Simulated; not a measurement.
# Sc2O4Cu2, r2SCAN: a self-consistent calculation at fixed positions

Program: an electronic-structure code (development build), plane waves with its own PAW datasets. The cell matches entry 1539824 of the Crystallography Open Database, at 1.000 times its volume per atom.

## Input

Lengths are in Å, energies in eV and positions fractional. Keys for the starting density, mixing and convergence are left out.

```yaml
crystal:
  lattice:
    - [3.21536021, 1.85637929, 11.39216473]
    - [-1.60768011, 0.92818965, 5.69608237]
    - [0.0, -1.85638929, 5.69608237]
  atoms:
    - { symbol: Sc, position: [0.25, 0.5, 0.5] }
    - { symbol: Sc, position: [0.75, 0.5, 0.5] }
    - { symbol: O, position: [0.0526, 0.1052, 0.1052] }
    - { symbol: O, position: [0.5526, 0.1052, 0.1052] }
    - { symbol: O, position: [0.4474, 0.8948, 0.8948] }
    - { symbol: O, position: [0.9474, 0.8948, 0.8948] }
    - { symbol: Cu, position: [0.0, 0.0, 0.0] }
    - { symbol: Cu, position: [0.5, 0.0, 0.0] }
kpoints:
  mp_grid: { grid: [4, 7, 7], shift: [0.5, 0.0, 0.0] }
magnetization:
  spin_polarized: false
scf:
  occupations: { method: fermi_dirac }
hamiltonian:
  pseudopotentials: { kind: paw }
  xc: r2scan
basis:
  ecutwfc: 500
```

## Result

- Free energy: -19828.3127 eV per cell, -2478.5391 eV per atom (its zero depends on the PAW datasets)
- Energy extrapolated to zero smearing: -19828.3127 eV per cell
- Valence electrons: 84
- k-points at the start of the run: 56
- Spin: not polarised

Electrons near each atom are the smooth valence density's integral over a sphere (radii in Å: Sc 1.40, O 0.95, Cu 1.40). The spheres may overlap, only waves up to 11 Å⁻¹ are summed, and the values aren't ionic charges.

| Atom | Electrons |
|---|---|
| Sc 1 | 9.84 |
| Sc 2 | 9.84 |
| O 3 | 5.82 |
| O 4 | 5.82 |
| O 5 | 5.82 |
| O 6 | 5.82 |
| Cu 7 | 19.22 |
| Cu 8 | 19.22 |

Long-wave Fourier components of the smooth valence density, as its integral over the cell times exp(-iG·r), in electrons:

| h k l | d, Å | Re | Im |
|---|---|---|---|
| 2 1 1 | 5.696 | 7.87 | 0.00 |
| 4 2 2 | 2.848 | 28.8 | 0.00 |
| 2 0 0 | 2.748 | 29.8 | 0.00 |
| 0 1 0 | 2.748 | 29.8 | 0.00 |
| 0 0 1 | 2.748 | 29.8 | 0.00 |
| 0 1 1 | 2.647 | 42.6 | 0.00 |
| 2 1 0 | 2.647 | 42.6 | 0.00 |
| 2 0 1 | 2.647 | 42.6 | 0.00 |
| 4 1 1 | 2.333 | 22.4 | 0.00 |
| 2 2 1 | 2.333 | 22.4 | 0.00 |
| 2 1 2 | 2.333 | 22.4 | 0.00 |
| 2 2 2 | 2.159 | 1.82 | 0.00 |
| 4 2 1 | 2.159 | 1.82 | 0.00 |
| 4 1 2 | 2.159 | 1.82 | 0.00 |

This state isn't known to be the ground state.
